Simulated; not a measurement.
# Se2K3NaO8, a composed functional: a self-consistent calculation at fixed positions

Program: an electronic-structure code (development build), plane waves with its own PAW datasets. The cell is a slab in vacuum. It was generated, and needn't be a real material.

## Input

Lengths are in Å, energies in eV and positions fractional. Keys for the starting density, mixing and convergence are left out.

```yaml
crystal:
  lattice:
    - [6.024322, 0.0, 0.0]
    - [0.19632, -7.5231, 0.0]
    - [0.0, 0.0, 13.316266]
  atoms:
    - { symbol: Se, position: [0.752918, 0.263967, 0.062748] }
    - { symbol: Se, position: [0.762593, 0.694728, 0.317654] }
    - { symbol: K, position: [0.749578, 0.822531, 0.063343] }
    - { symbol: K, position: [0.765967, 0.143444, 0.319423] }
    - { symbol: K, position: [0.255602, 0.481124, 0.191025] }
    - { symbol: Na, position: [0.257669, 0.981182, 0.189171] }
    - { symbol: O, position: [0.754393, 0.479545, 0.064274] }
    - { symbol: O, position: [0.760608, 0.480086, 0.318472] }
    - { symbol: O, position: [0.263262, 0.163513, 0.330554] }
    - { symbol: O, position: [0.982314, 0.180696, 0.117834] }
    - { symbol: O, position: [0.532946, 0.184941, 0.118178] }
    - { symbol: O, position: [0.539111, 0.775882, 0.2636] }
    - { symbol: O, position: [0.256037, 0.797303, 0.050699] }
    - { symbol: O, position: [0.984696, 0.779291, 0.260413] }
kpoints:
  mp_grid: { grid: [3, 3, 1], shift: [0.0, 0.0, 0.0] }
magnetization:
  spin_polarized: false
scf:
  occupations: { method: fermi_dirac, width: 0.0442 }
  lower_state_search: "off"
hamiltonian:
  pseudopotentials: { kind: paw }
  xc: { exchange: { rpw86: 0.55, b88: 0.45 }, correlation: lyp }
basis:
  ecutwfc: 420
```

## Result

- Free energy: -21696.8279 eV per cell, -1549.7734 eV per atom (its zero depends on the PAW datasets)
- Energy extrapolated to zero smearing: -21696.7256 eV per cell
- Valence electrons: 116
- k-points at the start of the run: 5
- Spin: not polarised

Electrons near each atom are the smooth valence density's integral over a sphere (radii in Å: Se 1.40, K 1.40, Na 1.40, O 0.95). The spheres may overlap, only waves up to 11 Å⁻¹ are summed, and the values aren't ionic charges.

| Atom | Electrons |
|---|---|
| Se 1 | 17.35 |
| Se 2 | 17.39 |
| K 3 | 7.81 |
| K 4 | 7.81 |
| K 5 | 7.80 |
| Na 6 | 8.36 |
| O 7 | 5.76 |
| O 8 | 5.77 |
| O 9 | 5.27 |
| O 10 | 5.71 |
| O 11 | 5.75 |
| O 12 | 5.76 |
| O 13 | 5.27 |
| O 14 | 5.70 |

Long-wave Fourier components of the smooth valence density, as its integral over the cell times exp(-iG·r), in electrons:

| h k l | d, Å | Re | Im |
|---|---|---|---|
| 0 0 1 | 13.316 | 32.3 | -82.2 |
| 0 1 0 | 7.523 | 2.50 | 0.09 |
| 0 0 2 | 6.658 | -19.0 | -17.9 |
| 0 1 1 | 6.550 | 7.55 | -13.1 |
| 0 1 -1 | 6.550 | -1.84 | -8.90 |
| 1 0 0 | 6.022 | 1.51 | 30.6 |
| 1 0 1 | 5.487 | 15.9 | 5.10 |
| 1 0 -1 | 5.487 | -17.1 | 7.62 |
| 0 1 2 | 4.986 | -15.4 | -19.8 |
| 0 1 -2 | 4.986 | 13.6 | -9.48 |
| 1 1 0 | 4.763 | 1.18 | -13.2 |
| 1 -1 0 | 4.643 | -2.36 | -13.9 |
| 1 1 1 | 4.484 | 9.21 | 4.54 |
| 1 1 -1 | 4.484 | 26.9 | -8.04 |

This state isn't known to be the ground state.
